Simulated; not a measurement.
# NiB, a composed functional: a self-consistent calculation at fixed positions

Program: an electronic-structure code (development build), plane waves with its own PAW datasets. The cell is a known structure type with other elements put in, then strained and with its atoms displaced. It was generated, and needn't be a real material.

## Input

Lengths are in Å, energies in eV and positions fractional. Keys for the starting density, mixing and convergence are left out.

```yaml
crystal:
  lattice:
    - [2.471662, -0.00115, 0.004814]
    - [-0.00115, 2.441151, -0.005598]
    - [0.004814, -0.005598, 2.443038]
  atoms:
    - { symbol: Ni, position: [0.49576, 0.498594, 0.490886] }
    - { symbol: B, position: [0.992753, 0.013882, 0.001092] }
kpoints:
  mp_grid: { grid: [7, 7, 7], shift: [0.0, 0.0, 0.5] }
magnetization:
  spin_polarized: false
scf:
  occupations: { method: fermi_dirac }
  lower_state_search: "off"
hamiltonian:
  pseudopotentials: { kind: paw }
  xc: { exchange: r2scan, correlation: pbesol }
basis:
  ecutwfc: 500
```

## Result

- Free energy: -6006.3851 eV per cell, -3003.1926 eV per atom (its zero depends on the PAW datasets)
- Energy extrapolated to zero smearing: -6006.3690 eV per cell
- Valence electrons: 21
- k-points at the start of the run: 172
- Spin: not polarised

Electrons near each atom are the smooth valence density's integral over a sphere (radii in Å: Ni 1.38, B 1.15). The spheres may overlap, only waves up to 11 Å⁻¹ are summed, and the values aren't ionic charges.

| Atom | Electrons |
|---|---|
| Ni 1 | 18.95 |
| B 2 | 3.03 |

Long-wave Fourier components of the smooth valence density, as the integral over the cell of the density times exp(-iG·r), in electrons:

| h k l | d, Å | Re | Im |
|---|---|---|---|
| 1 0 0 | 2.472 | -11.4 | -0.28 |
| 0 0 1 | 2.443 | -11.3 | -0.71 |
| 0 1 0 | 2.441 | -11.3 | -0.20 |
| 1 0 1 | 1.741 | 9.39 | 0.78 |
| 1 -1 0 | 1.738 | 9.40 | 0.20 |
| 1 1 0 | 1.736 | 9.38 | 0.31 |
| 1 0 -1 | 1.734 | 9.37 | -0.27 |
| 0 1 -1 | 1.731 | 9.35 | -0.46 |
| 0 1 1 | 1.723 | 9.29 | 0.58 |
| 1 -1 1 | 1.420 | -7.30 | -0.55 |
| 1 1 -1 | 1.415 | -7.29 | 0.16 |
| 1 1 1 | 1.415 | -7.26 | -0.68 |
| 1 -1 -1 | 1.412 | -7.27 | 0.29 |
| 2 0 0 | 1.236 | 5.85 | 0.31 |

This state isn't known to be the ground state. Spin polarisation was switched off, and a magnetic state may lie much lower.
